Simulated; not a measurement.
# HoCl2V2, a composed functional: a self-consistent calculation at fixed positions

Program: an electronic-structure code (development build), plane waves with its own PAW datasets. The cell is a known structure type with other elements put in, at an estimated volume. It was generated, and needn't be a real material.

## Input

Lengths are in Å, energies in eV and positions fractional. Keys for the starting density, mixing and convergence are left out.

```yaml
crystal:
  lattice:
    - [2.185988, 3.78624, 0.0]
    - [-2.185988, 3.78624, 0.0]
    - [0.0, 0.0, 7.59057]
  atoms:
    - { symbol: Ho, position: [0.0, 0.0, 0.0], spin: 4.0 }
    - { symbol: Cl, position: [0.33333, 0.33334, 0.2617], spin: 0.0 }
    - { symbol: Cl, position: [0.66667, 0.66666, 0.7383], spin: 0.0 }
    - { symbol: V, position: [0.33333, 0.33334, 0.6298], spin: 2.0 }
    - { symbol: V, position: [0.66667, 0.66666, 0.3702], spin: 2.0 }
kpoints:
  mp_grid: { grid: [3, 3, 1], shift: [0, 0, 0] }
magnetization:
  spin_polarized: true
scf:
  occupations: { method: fermi_dirac }
hamiltonian:
  pseudopotentials: { kind: paw }
  xc:
    exchange: pbe
    correlation: pbe
    exx: { coeff: 0.377, omega: 0.334 }
basis:
  ecutwfc: 420
```

## Result

The hybrid ran on the mesh above. Its free energy and density were then corrected to a 5×5×3 mesh, by adding the change that a PBE run showed between the two meshes.

- Free energy: -19303.7759 eV per cell, -3860.7552 eV per atom (its zero depends on the PAW datasets)
- Valence electrons: 61
- Spin: collinear
- Total spin moment of the cell: about 3.3 μB

Electrons near each atom are the smooth valence density's integral over a sphere (radii in Å: Ho 1.40, Cl 1.28, V 1.40). The spheres may overlap, only waves up to 11 Å⁻¹ are summed, and the values aren't ionic charges. The spin moments are the program's own, from other spheres that don't overlap.

| Atom | Electrons | Spin moment, μB |
|---|---|---|
| Ho 1 | 18.91 | 3.05 |
| Cl 2 | 6.28 | 0.07 |
| Cl 3 | 6.27 | -0.06 |
| V 4 | 11.79 | -2.96 |
| V 5 | 11.82 | 3.02 |

Long-wave Fourier components of the smooth valence density, as its integral over the cell times exp(-iG·r), in electrons:

| h k l | d, Å | Re | Im |
|---|---|---|---|
| 0 0 1 | 7.591 | 1.84 | -0.01 |
| 0 0 2 | 3.795 | 5.61 | 0.04 |
| 0 1 0 | 3.786 | 1.42 | 0.01 |
| 1 0 0 | 3.786 | 1.42 | 0.01 |
| 1 1 0 | 3.786 | 1.46 | 0.03 |
| 0 1 1 | 3.388 | 25.7 | -0.03 |
| 0 1 -1 | 3.388 | 16.6 | -0.02 |
| 1 0 1 | 3.388 | 25.7 | -0.03 |
| 1 0 -1 | 3.388 | 16.6 | -0.02 |
| 1 1 1 | 3.388 | 16.7 | -0.01 |
| 1 1 -1 | 3.388 | 25.5 | -0.02 |
| 0 1 2 | 2.680 | 3.41 | 0.00 |
| 0 1 -2 | 2.680 | 28.8 | 0.02 |
| 1 0 2 | 2.680 | 3.41 | 0.00 |

A later search on this cell and these settings reached a state 6.0 meV per atom lower, so the state above isn't the ground state. An open f shell has many self-consistent states, and a run often ends in a higher one.
